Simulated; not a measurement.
# As2ClCa2AgMg, r2SCAN: a self-consistent calculation at fixed positions

Program: an electronic-structure code (development build), plane waves with its own PAW datasets. The cell is a stack of two films. It was generated, and needn't be a real material.

## Input

Lengths are in Å, energies in eV and positions fractional. Keys for the starting density, mixing and convergence are left out.

```yaml
crystal:
  lattice:
    - [4.398558, 0.006861, 0.00887]
    - [2.193336, -3.824525, 0.008679]
    - [0.023139, -0.012785, 11.491523]
  atoms:
    - { symbol: As, position: [0.874267, 0.394491, 0.206843] }
    - { symbol: Cl, position: [0.213486, 0.74028, 0.511851] }
    - { symbol: Ca, position: [0.49274, 0.137993, 0.324771] }
    - { symbol: Ca, position: [0.214618, 0.721927, 0.089369] }
    - { symbol: Ag, position: [0.925374, 0.596061, 0.79386] }
    - { symbol: Mg, position: [0.575108, 0.276882, 0.701027] }
    - { symbol: As, position: [0.216965, 0.928247, 0.883348] }
kpoints:
  mp_grid: { grid: [5, 5, 2], shift: [0.0, 0.5, 0.0] }
magnetization:
  spin_polarized: false
scf:
  occupations: { method: fermi_dirac }
  lower_state_search: "off"
hamiltonian:
  pseudopotentials: { kind: paw }
  xc: r2scan
total_charge: -1
basis:
  ecutwfc: 500
```

## Result

- Free energy: -23985.2776 eV per cell, -3426.4682 eV per atom (its zero depends on the PAW datasets)
- Energy extrapolated to zero smearing: -23985.2165 eV per cell
- Valence electrons: 87
- k-points at the start of the run: 26
- Spin: not polarised

Electrons near each atom are the smooth valence density's integral over a sphere (radii in Å: As 1.40, Cl 1.28, Ca 1.40, Ag 1.40, Mg 1.40). The spheres may overlap, only waves up to 11 Å⁻¹ are summed, and the values aren't ionic charges.

| Atom | Electrons |
|---|---|
| As 1 | 14.35 |
| Cl 2 | 6.21 |
| Ca 3 | 8.46 |
| Ca 4 | 8.61 |
| Ag 5 | 18.17 |
| Mg 6 | 8.79 |
| As 7 | 14.14 |

Long-wave Fourier components of the smooth valence density, as its integral over the cell times exp(-iG·r), in electrons:

| h k l | d, Å | Re | Im |
|---|---|---|---|
| 0 0 1 | 11.491 | 13.9 | 9.70 |
| 0 0 2 | 5.746 | -27.2 | 8.47 |
| 0 0 3 | 3.830 | -18.6 | -1.61 |
| 0 1 0 | 3.828 | -9.36 | 4.75 |
| 1 0 0 | 3.819 | 12.8 | -4.26 |
| 1 1 0 | 3.809 | 1.96 | -4.05 |
| 0 1 1 | 3.634 | -12.2 | 9.28 |
| 0 1 -1 | 3.629 | 12.0 | 9.47 |
| 1 0 1 | 3.627 | 14.8 | -1.66 |
| 1 0 -1 | 3.622 | 9.96 | -10.9 |
| 1 1 1 | 3.620 | -4.72 | -14.6 |
| 1 1 -1 | 3.610 | 9.59 | -9.89 |
| 0 1 2 | 3.189 | 9.04 | 27.3 |
| 1 0 2 | 3.184 | 1.33 | -19.3 |

This state isn't known to be the ground state.
